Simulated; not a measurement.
# Re2O4, r2SCAN +U with spin-orbit coupling: a self-consistent calculation at fixed positions

Program: an electronic-structure code (development build), plane waves with its own PAW datasets. The cell is a known structure type with other elements put in, at an estimated volume. It was generated, and needn't be a real material.

## Input

Lengths are in Å, energies in eV and positions fractional. Keys for the starting density, mixing and convergence are left out.

```yaml
crystal:
  lattice:
    - [4.7058582, 0.0, 0.0]
    - [0.0, 4.7058582, 0.0]
    - [0.0, 0.0, 3.09340378]
  atoms:
    - { symbol: Re, position: [0.0, 0.0, 0.0] }
    - { symbol: Re, position: [0.5, 0.5, 0.5] }
    - { symbol: O, position: [0.304, 0.304, 0.0] }
    - { symbol: O, position: [0.696, 0.696, 0.0] }
    - { symbol: O, position: [0.804, 0.196, 0.5] }
    - { symbol: O, position: [0.196, 0.804, 0.5] }
kpoints:
  mp_grid: { grid: [4, 4, 6], shift: [0.0, 0.0, 0.0] }
magnetization:
  noncollinear: true
  spin_orbit: true
scf:
  occupations: { method: fermi_dirac }
hamiltonian:
  pseudopotentials: { kind: paw_fr }
  xc: r2scan
  hubbard:
    projectors: all-electron-ortho-atomic
    sites: [{ species: Re, l: d, u_eff: 1.63 }]
basis:
  ecutwfc: 500
```

## Result

- Free energy: -23981.0446 eV per cell, -3996.8408 eV per atom (its zero depends on the PAW datasets)
- Energy extrapolated to zero smearing: -23980.9619 eV per cell
- Valence electrons: 54
- k-points at the start of the run: 24
- Spin: spinor wavefunctions, with every site's spin moment under 0.01 μB

Electrons near each atom are the smooth valence density's integral over a sphere (radii in Å: Re 1.40, O 0.95). The spheres may overlap, only waves up to 11 Å⁻¹ are summed, and the values aren't ionic charges.

| Atom | Electrons |
|---|---|
| Re 1 | 13.99 |
| Re 2 | 13.99 |
| O 3 | 5.81 |
| O 4 | 5.81 |
| O 5 | 5.81 |
| O 6 | 5.81 |

Eigenvalues of the Hubbard occupation matrices (spin and orbital together):

- Re 1 5d: 0.32 0.32 0.34 0.34 0.35 0.35 0.71 0.71 0.82 0.82
- Re 2 5d: 0.32 0.32 0.34 0.34 0.35 0.35 0.71 0.71 0.82 0.82

Long-wave Fourier components of the smooth valence density, as its integral over the cell times exp(-iG·r), in electrons:

| h k l | d, Å | Re | Im |
|---|---|---|---|
| 1 1 0 | 3.328 | 19.9 | 0.00 |
| 1 -1 0 | 3.328 | 19.9 | 0.00 |
| 0 1 1 | 2.585 | 8.41 | 0.00 |
| 0 1 -1 | 2.585 | 8.41 | 0.00 |
| 1 0 1 | 2.585 | 8.41 | 0.00 |
| 1 0 -1 | 2.585 | 8.41 | 0.00 |
| 0 2 0 | 2.353 | 0.72 | 0.00 |
| 2 0 0 | 2.353 | 0.72 | 0.00 |
| 1 1 1 | 2.266 | -12.5 | 0.00 |
| 1 1 -1 | 2.266 | -12.5 | 0.00 |
| 1 -1 1 | 2.266 | 12.5 | 0.00 |
| 1 -1 -1 | 2.266 | 12.5 | 0.00 |
| 1 2 0 | 2.104 | 7.72 | 0.00 |
| 1 -2 0 | 2.104 | -7.72 | 0.00 |

A later search on this cell and these settings reached a state 279 meV per atom lower, so the state above isn't the ground state.
